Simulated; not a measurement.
# S2Cu3Cl2Al6, a composed functional: a self-consistent calculation at fixed positions

Program: an electronic-structure code (development build), plane waves with its own PAW datasets. The cell is a known structure type with other elements put in, at an estimated volume. It was generated, and needn't be a real material.

## Input

Lengths are in Å, energies in eV and positions fractional. Keys for the starting density, mixing and convergence are left out.

```yaml
crystal:
  lattice:
    - [4.704854, 3.273959, 0.0]
    - [4.704854, -3.273959, 0.0]
    - [2.762462, 0.0, -7.492807]
  atoms:
    - { symbol: S, position: [0.84244, 0.84244, 0.73715] }
    - { symbol: S, position: [0.15756, 0.15756, 0.26285] }
    - { symbol: Cu, position: [0.0, 0.0, 0.0] }
    - { symbol: Cu, position: [0.43034, 0.43034, 0.82039] }
    - { symbol: Cu, position: [0.56966, 0.56966, 0.17961] }
    - { symbol: Cl, position: [0.28908, 0.28908, 0.62983] }
    - { symbol: Cl, position: [0.71092, 0.71092, 0.37017] }
    - { symbol: Al, position: [0.72895, 0.11095, 0.8494] }
    - { symbol: Al, position: [0.88905, 0.27105, 0.1506] }
    - { symbol: Al, position: [0.27105, 0.88905, 0.1506] }
    - { symbol: Al, position: [0.11095, 0.72895, 0.8494] }
    - { symbol: Al, position: [0.3508, 0.3508, 0.1343] }
    - { symbol: Al, position: [0.6492, 0.6492, 0.8657] }
kpoints:
  mp_grid: { grid: [4, 4, 3], shift: [0.0, 0.0, 0.5] }
magnetization:
  spin_polarized: false
scf:
  occupations: { method: fermi_dirac, width: 0.0702 }
  lower_state_search: "off"
hamiltonian:
  pseudopotentials: { kind: paw }
  xc: { exchange: { b88: 0.59, slater: 0.41 }, correlation: lda }
basis:
  ecutwfc: 420
```

## Result

- Free energy: -27021.2086 eV per cell, -2078.5545 eV per atom (its zero depends on the PAW datasets)
- Energy extrapolated to zero smearing: -27021.1672 eV per cell
- Valence electrons: 101
- k-points at the start of the run: 17
- Spin: not polarised

Electrons near each atom are the smooth valence density's integral over a sphere (radii in Å: S 1.32, Cu 1.40, Cl 1.28, Al 1.40). The spheres may overlap, only waves up to 11 Å⁻¹ are summed, and the values aren't ionic charges.

| Atom | Electrons |
|---|---|
| S 1 | 6.35 |
| S 2 | 6.35 |
| Cu 3 | 19.50 |
| Cu 4 | 19.33 |
| Cu 5 | 19.33 |
| Cl 6 | 6.18 |
| Cl 7 | 6.18 |
| Al 8 | 3.68 |
| Al 9 | 3.68 |
| Al 10 | 3.68 |
| Al 11 | 3.68 |
| Al 12 | 3.27 |
| Al 13 | 3.27 |

Long-wave Fourier components of the smooth valence density, as its integral over the cell times exp(-iG·r), in electrons:

| h k l | d, Å | Re | Im |
|---|---|---|---|
| 0 0 1 | 7.493 | 32.6 | 0.00 |
| 0 1 0 | 5.259 | -11.6 | 0.00 |
| 1 0 0 | 5.259 | -11.6 | 0.00 |
| 0 1 1 | 4.794 | 15.8 | 0.00 |
| 1 0 1 | 4.794 | 15.8 | 0.00 |
| 1 1 1 | 4.554 | -2.39 | 0.00 |
| 1 1 0 | 4.414 | 27.8 | 0.00 |
| 0 1 -1 | 3.940 | -5.79 | 0.00 |
| 1 0 -1 | 3.940 | -5.79 | 0.00 |
| 0 0 2 | 3.746 | -13.0 | 0.00 |
| 1 1 2 | 3.519 | -9.31 | 0.00 |
| 0 1 2 | 3.400 | 30.3 | 0.00 |
| 1 0 2 | 3.400 | 30.3 | 0.00 |
| 1 1 -1 | 3.333 | 60.4 | 0.00 |

This state isn't known to be the ground state.
